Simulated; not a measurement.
# Sb2Be2Na2, r2SCAN with spin-orbit coupling: a self-consistent calculation at fixed positions

Program: an electronic-structure code (development build), plane waves with its own PAW datasets. The cell is strained, with displaced atoms. It was generated, and needn't be a real material.

## Input

Lengths are in Å, energies in eV and positions fractional. Keys for the starting density, mixing and convergence are left out.

```yaml
crystal:
  lattice:
    - [4.214752, -0.013096, 0.003147]
    - [-2.118718, 3.674221, 0.00712]
    - [0.007077, 0.022577, 9.502503]
  atoms:
    - { symbol: Sb, position: [0.377437, 0.717614, 0.270578] }
    - { symbol: Sb, position: [0.654912, 0.29633, 0.718618] }
    - { symbol: Be, position: [0.331584, 0.619289, 0.778616] }
    - { symbol: Be, position: [0.701808, 0.322775, 0.267663] }
    - { symbol: Na, position: [0.972975, 0.935545, 0.009707] }
    - { symbol: Na, position: [0.023287, 0.989535, 0.496537] }
kpoints:
  mp_grid: { grid: [5, 5, 2], shift: [0.0, 0.5, 0.0] }
magnetization:
  noncollinear: true
  spin_orbit: true
scf:
  occupations: { method: fermi_dirac }
hamiltonian:
  pseudopotentials: { kind: paw_fr }
  xc: r2scan
basis:
  ecutwfc: 500
```

## Result

- Free energy: -16141.5064 eV per cell, -2690.2511 eV per atom (its zero depends on the PAW datasets)
- Energy extrapolated to zero smearing: -16141.5050 eV per cell
- Valence electrons: 52
- k-points at the start of the run: 26
- Spin: spinor wavefunctions, with every site's spin moment under 0.01 μB

Electrons near each atom are the smooth valence density's integral over a sphere (radii in Å: Sb 1.40, Be 1.31, Na 1.40). The spheres may overlap, only waves up to 11 Å⁻¹ are summed, and the values aren't ionic charges.

| Atom | Electrons |
|---|---|
| Sb 1 | 13.33 |
| Sb 2 | 13.24 |
| Be 3 | 1.63 |
| Be 4 | 1.79 |
| Na 5 | 8.17 |
| Na 6 | 8.24 |

Long-wave Fourier components of the smooth valence density, as the integral over the cell of the density times exp(-iG·r), in electrons:

| h k l | d, Å | Re | Im |
|---|---|---|---|
| 0 0 1 | 9.502 | -4.51 | -0.85 |
| 0 0 2 | 4.751 | -9.61 | -1.46 |
| 0 1 0 | 3.668 | 7.69 | 3.35 |
| 1 -1 0 | 3.664 | 1.01 | -2.26 |
| 1 0 0 | 3.645 | 0.17 | 1.59 |
| 0 1 1 | 3.427 | 18.2 | 1.49 |
| 1 -1 -1 | 3.420 | -12.7 | 1.48 |
| 1 -1 1 | 3.418 | 16.4 | -0.63 |
| 0 1 -1 | 3.416 | -17.8 | 4.58 |
| 1 0 1 | 3.407 | -11.6 | 2.24 |
| 1 0 -1 | 3.399 | 15.4 | 0.42 |
| 0 0 3 | 3.167 | 8.44 | -0.76 |
| 0 1 2 | 2.910 | 12.0 | 2.48 |
| 1 -1 -2 | 2.903 | 27.3 | -4.19 |

This state isn't known to be the ground state.
